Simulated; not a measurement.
# N4H8MnCl2, PBEsol: a self-consistent calculation at fixed positions

Program: an electronic-structure code (development build), plane waves with its own PAW datasets. The cell matches entry 8104211 of the Crystallography Open Database, at 1.000 times its volume per atom.

## Input

Lengths are in Å, energies in eV and positions fractional. Keys for the starting density, mixing and convergence are left out.

```yaml
crystal:
  lattice:
    - [4.53998, 4.004982, 0.0]
    - [4.53998, -4.004982, 0.0]
    - [1.146445, 0.0, -4.133952]
  atoms:
    - { symbol: "N", position: [0.2477, 0.8489, 0.6113] }
    - { symbol: "N", position: [0.1511, 0.7523, 0.3887] }
    - { symbol: "N", position: [0.7523, 0.1511, 0.3887] }
    - { symbol: "N", position: [0.8489, 0.2477, 0.6113] }
    - { symbol: H, position: [0.33, 0.988, 0.48] }
    - { symbol: H, position: [0.012, 0.67, 0.52] }
    - { symbol: H, position: [0.67, 0.012, 0.52] }
    - { symbol: H, position: [0.988, 0.33, 0.48] }
    - { symbol: Mn, position: [0.0, 0.0, 0.0] }
    - { symbol: Cl, position: [0.283, 0.283, 0.0] }
    - { symbol: Cl, position: [0.717, 0.717, 0.0] }
    - { symbol: H, position: [0.367, 0.729, 0.703] }
    - { symbol: H, position: [0.271, 0.633, 0.297] }
    - { symbol: H, position: [0.633, 0.271, 0.297] }
    - { symbol: H, position: [0.729, 0.367, 0.703] }
kpoints:
  mp_grid: { grid: [3, 3, 4], shift: [0.0, 0.0, 0.5] }
magnetization:
  spin_polarized: false
scf:
  occupations: { method: gaussian, width: 0.0109 }
  lower_state_search: "off"
hamiltonian:
  pseudopotentials: { kind: paw }
  xc: pbesol
basis:
  ecutwfc: 420
```

## Result

- Free energy: -7633.0667 eV per cell, -508.8711 eV per atom (its zero depends on the PAW datasets)
- Energy extrapolated to zero smearing: -7633.0647 eV per cell
- Valence electrons: 57
- k-points at the start of the run: 12
- Spin: not polarised

Electrons near each atom are the smooth valence density's integral over a sphere (radii in Å: N 1.02, H 0.66, Mn 1.40, Cl 1.28). The spheres may overlap, only waves up to 11 Å⁻¹ are summed, and the values aren't ionic charges.

| Atom | Electrons |
|---|---|
| N 1 | 5.40 |
| N 2 | 5.40 |
| N 3 | 5.40 |
| N 4 | 5.40 |
| H 5 | 0.92 |
| H 6 | 0.92 |
| H 7 | 0.92 |
| H 8 | 0.92 |
| Mn 9 | 14.19 |
| Cl 10 | 6.16 |
| Cl 11 | 6.16 |
| H 12 | 0.92 |
| H 13 | 0.92 |
| H 14 | 0.92 |
| H 15 | 0.92 |

Long-wave Fourier components of the smooth valence density, as its integral over the cell times exp(-iG·r), in electrons:

| h k l | d, Å | Re | Im |
|---|---|---|---|
| 0 1 0 | 5.908 | 15.9 | 0.00 |
| 1 0 0 | 5.908 | 15.9 | 0.00 |
| 1 1 0 | 4.375 | 17.7 | 0.00 |
| 0 0 1 | 4.134 | 6.23 | 0.00 |
| 1 -1 0 | 4.005 | 5.47 | 0.00 |
| 0 1 1 | 3.717 | 6.43 | 0.00 |
| 1 0 1 | 3.717 | 6.43 | 0.00 |
| 1 1 1 | 3.509 | 1.23 | 0.00 |
| 0 1 -1 | 3.132 | 5.18 | 0.00 |
| 1 0 -1 | 3.132 | 5.18 | 0.00 |
| 0 2 0 | 2.954 | -5.43 | 0.00 |
| 2 0 0 | 2.954 | -5.43 | 0.00 |
| 1 -1 1 | 2.877 | 26.0 | 0.00 |
| 1 -1 -1 | 2.877 | 26.0 | 0.00 |

This state isn't known to be the ground state.
